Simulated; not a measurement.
# O6Sr2ReDy, PBE: a self-consistent calculation at fixed positions

Program: an electronic-structure code (development build), plane waves with its own PAW datasets. The cell matches entry 1534230 of the Crystallography Open Database, at 1.021 times its volume per atom.

## Input

Lengths are in Å, energies in eV and positions fractional. Keys for the starting density, mixing and convergence are left out.

```yaml
crystal:
  lattice:
    - [0.0, 4.133069, 4.133069]
    - [4.133069, 0.0, 4.133069]
    - [4.133069, 4.133069, 0.0]
  atoms:
    - { symbol: O, position: [0.75, 0.25, 0.25] }
    - { symbol: O, position: [0.25, 0.75, 0.25] }
    - { symbol: O, position: [0.25, 0.75, 0.75] }
    - { symbol: O, position: [0.75, 0.25, 0.75] }
    - { symbol: O, position: [0.25, 0.25, 0.75] }
    - { symbol: O, position: [0.75, 0.75, 0.25] }
    - { symbol: Sr, position: [0.25, 0.25, 0.25] }
    - { symbol: Sr, position: [0.75, 0.75, 0.75] }
    - { symbol: Re, position: [0.0, 0.0, 0.0] }
    - { symbol: Dy, position: [0.5, 0.5, 0.5] }
kpoints:
  mp_grid: { grid: [4, 4, 4], shift: [0.0, 0.0, 0.0] }
magnetization:
  spin_polarized: false
scf:
  occupations: { method: fermi_dirac }
  lower_state_search: "off"
hamiltonian:
  pseudopotentials: { kind: paw }
  xc: pbe
basis:
  ecutwfc: 420
```

## Result

- Free energy: -31971.8192 eV per cell, -3197.1819 eV per atom (its zero depends on the PAW datasets)
- Energy extrapolated to zero smearing: -31971.4819 eV per cell
- Valence electrons: 91
- k-points at the start of the run: 8
- Spin: not polarised

Electrons near each atom are the smooth valence density's integral over a sphere (radii in Å: O 0.95, Sr 1.40, Re 1.40, Dy 1.40). The spheres may overlap, only waves up to 11 Å⁻¹ are summed, and the values aren't ionic charges.

| Atom | Electrons |
|---|---|
| O 1 | 5.69 |
| O 2 | 5.69 |
| O 3 | 5.69 |
| O 4 | 5.69 |
| O 5 | 5.69 |
| O 6 | 5.69 |
| Sr 7 | 7.95 |
| Sr 8 | 7.95 |
| Re 9 | 13.76 |
| Dy 10 | 18.81 |

Long-wave Fourier components of the smooth valence density, as the integral over the cell of the density times exp(-iG·r), in electrons:

| h k l | d, Å | Re | Im |
|---|---|---|---|
| 0 0 1 | 4.772 | -4.85 | 0.00 |
| 0 1 0 | 4.772 | -4.85 | 0.00 |
| 1 0 0 | 4.772 | -4.85 | 0.00 |
| 1 1 1 | 4.772 | -4.85 | 0.00 |
| 0 1 1 | 4.133 | 23.7 | 0.00 |
| 1 0 1 | 4.133 | 23.7 | 0.00 |
| 1 1 0 | 4.133 | 23.7 | 0.00 |
| 0 1 -1 | 2.922 | 20.3 | 0.00 |
| 1 0 -1 | 2.922 | 20.3 | 0.00 |
| 1 1 2 | 2.922 | 20.3 | 0.00 |
| 1 2 1 | 2.922 | 20.3 | 0.00 |
| 1 -1 0 | 2.922 | 20.3 | 0.00 |
| 2 1 1 | 2.922 | 20.3 | 0.00 |
| 0 1 2 | 2.492 | -4.41 | 0.00 |

This state isn't known to be the ground state. Spin polarisation was switched off, and a magnetic state may lie much lower.
